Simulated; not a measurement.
# Mg4F11K4, PBE: a self-consistent calculation at fixed positions

Program: an electronic-structure code (development build), plane waves with its own PAW datasets. The cell is a crystal's, with a point defect. It was generated, and needn't be a real material.

## Input

Lengths are in Å, energies in eV and positions fractional. Keys for the starting density, mixing and convergence are left out.

```yaml
crystal:
  lattice:
    - [3.95314002, 3.95314002, 0.0]
    - [-3.95314002, 3.95314002, 0.0]
    - [0.0, 0.0, 7.90628004]
  atoms:
    - { symbol: Mg, position: [0.0, 0.0, 0.0] }
    - { symbol: Mg, position: [0.0, 0.0, 0.5] }
    - { symbol: Mg, position: [0.5, 0.5, 0.007796004], spin: 0.5 }
    - { symbol: Mg, position: [0.5, 0.5, 0.492203996], spin: 0.5 }
    - { symbol: F, position: [0.25, 0.75, 0.0] }
    - { symbol: F, position: [0.25, 0.75, 0.5] }
    - { symbol: F, position: [0.75, 0.25, 0.0] }
    - { symbol: F, position: [0.75, 0.25, 0.5] }
    - { symbol: F, position: [0.25, 0.25, 0.0] }
    - { symbol: F, position: [0.25, 0.25, 0.5] }
    - { symbol: F, position: [0.75, 0.75, 0.0] }
    - { symbol: F, position: [0.75, 0.75, 0.5] }
    - { symbol: F, position: [0.0, 0.0, 0.25] }
    - { symbol: F, position: [0.0, 0.0, 0.75] }
    - { symbol: F, position: [0.5, 0.5, 0.25] }
    - { symbol: K, position: [0.5, 0.0, 0.25] }
    - { symbol: K, position: [0.5, 0.0, 0.75] }
    - { symbol: K, position: [0.0, 0.5, 0.25] }
    - { symbol: K, position: [0.0, 0.5, 0.75] }
kpoints:
  mp_grid: { grid: [3, 3, 3], shift: [0.5, 0.5, 0.0] }
magnetization:
  spin_polarized: true
scf:
  occupations: { method: fermi_dirac, width: 0.018 }
hamiltonian:
  pseudopotentials: { kind: paw }
  xc: pbe
basis:
  ecutwfc: 420
```

## Result

- Free energy: -22766.2157 eV per cell, -1198.2219 eV per atom (its zero depends on the PAW datasets)
- Energy extrapolated to zero smearing: -22766.2157 eV per cell
- Valence electrons: 153
- k-points at the start of the run: 6
- Spin: collinear
- Total spin moment of the cell: about -1.0 μB

Electrons near each atom are the smooth valence density's integral over a sphere (radii in Å: Mg 1.40, F 0.96, K 1.40). The spheres may overlap, only waves up to 11 Å⁻¹ are summed, and the values aren't ionic charges. The spin moments are the program's own, from other spheres that don't overlap.

| Atom | Electrons | Spin moment, μB |
|---|---|---|
| Mg 1 | 10.02 | 0.00 |
| Mg 2 | 10.02 | 0.00 |
| Mg 3 | 9.89 | -0.02 |
| Mg 4 | 9.89 | -0.02 |
| F 5 | 6.76 | -0.01 |
| F 6 | 6.76 | -0.01 |
| F 7 | 6.76 | -0.01 |
| F 8 | 6.76 | -0.01 |
| F 9 | 6.76 | -0.01 |
| F 10 | 6.76 | -0.01 |
| F 11 | 6.76 | -0.01 |
| F 12 | 6.76 | -0.01 |
| F 13 | 6.77 | 0.00 |
| F 14 | 6.76 | 0.00 |
| F 15 | 6.79 | 0.00 |
| K 16 | 7.88 | 0.00 |
| K 17 | 7.88 | -0.03 |
| K 18 | 7.88 | 0.00 |
| K 19 | 7.88 | -0.03 |

Long-wave Fourier components of the smooth valence density, as its integral over the cell times exp(-iG·r), in electrons:

| h k l | d, Å | Re | Im |
|---|---|---|---|
| 0 0 1 | 7.906 | 0.00 | -7.59 |
| 0 1 0 | 5.591 | 6.51 | 0.00 |
| 1 0 0 | 5.591 | 6.51 | 0.00 |
| 0 1 1 | 4.565 | 0.00 | 7.05 |
| 0 1 -1 | 4.565 | 0.00 | -7.05 |
| 1 0 1 | 4.565 | 0.00 | 7.05 |
| 1 0 -1 | 4.565 | 0.00 | -7.05 |
| 1 1 0 | 3.953 | 25.2 | 0.00 |
| 0 0 2 | 3.953 | 37.2 | 0.00 |
| 1 -1 0 | 3.953 | 25.2 | 0.00 |
| 1 1 1 | 3.536 | 0.00 | -6.58 |
| 1 1 -1 | 3.536 | 0.00 | 6.58 |
| 1 -1 1 | 3.536 | 0.00 | -6.58 |
| 1 -1 -1 | 3.536 | 0.00 | 6.58 |

This state isn't known to be the ground state.
